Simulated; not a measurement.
# Sc2As2, PBE: a self-consistent calculation at fixed positions

Program: an electronic-structure code (development build), plane waves with its own PAW datasets. The cell is strained, with displaced atoms. It was generated, and needn't be a real material.

## Input

Lengths are in Å, energies in eV and positions fractional. Keys for the starting density, mixing and convergence are left out.

```yaml
crystal:
  lattice:
    - [-2.798852, -0.003536, 2.755798]
    - [2.798298, -0.018998, 2.755244]
    - [-0.015462, 5.531071, -0.022535]
  atoms:
    - { symbol: Sc, position: [0.019208, 0.975751, 0.986903] }
    - { symbol: Sc, position: [0.479497, 0.506501, 0.497055] }
    - { symbol: As, position: [0.997418, 0.98162, 0.507209] }
    - { symbol: As, position: [0.530664, 0.523256, 0.988849] }
kpoints:
  mp_grid: { grid: [5, 5, 3], shift: [0.0, 0.0, 0.5] }
magnetization:
  spin_polarized: false
scf:
  occupations: { method: fermi_dirac }
  lower_state_search: "off"
hamiltonian:
  pseudopotentials: { kind: paw }
  xc: pbe
basis:
  ecutwfc: 420
```

## Result

- Free energy: -13989.2110 eV per cell, -3497.3027 eV per atom (its zero depends on the PAW datasets)
- Energy extrapolated to zero smearing: -13989.2044 eV per cell
- Valence electrons: 52
- k-points at the start of the run: 38
- Spin: not polarised

Electrons near each atom are the smooth valence density's integral over a sphere (radii in Å: Sc 1.40, As 1.40). The spheres may overlap, only waves up to 11 Å⁻¹ are summed, and the values aren't ionic charges.

| Atom | Electrons |
|---|---|
| Sc 1 | 9.53 |
| Sc 2 | 9.50 |
| As 3 | 14.25 |
| As 4 | 14.25 |

Long-wave Fourier components of the smooth valence density, as its integral over the cell times exp(-iG·r), in electrons:

| h k l | d, Å | Re | Im |
|---|---|---|---|
| 0 0 1 | 5.531 | -0.04 | 2.11 |
| 1 0 0 | 3.927 | 0.23 | 0.53 |
| 0 1 0 | 3.926 | -0.03 | 4.59 |
| 0 1 -1 | 3.216 | -7.52 | 0.65 |
| 1 0 -1 | 3.205 | -7.66 | 1.50 |
| 1 0 1 | 3.199 | -7.85 | 2.34 |
| 0 1 1 | 3.187 | -7.97 | 1.47 |
| 1 -1 0 | 2.799 | 30.7 | -2.00 |
| 0 0 2 | 2.765 | 30.5 | 1.64 |
| 1 1 0 | 2.756 | 30.0 | -1.22 |
| 1 -1 1 | 2.503 | 0.10 | -0.49 |
| 1 -1 -1 | 2.491 | -0.31 | -3.19 |
| 1 1 -1 | 2.474 | -0.58 | -5.64 |
| 1 1 1 | 2.458 | -0.29 | -2.99 |

This state isn't known to be the ground state.
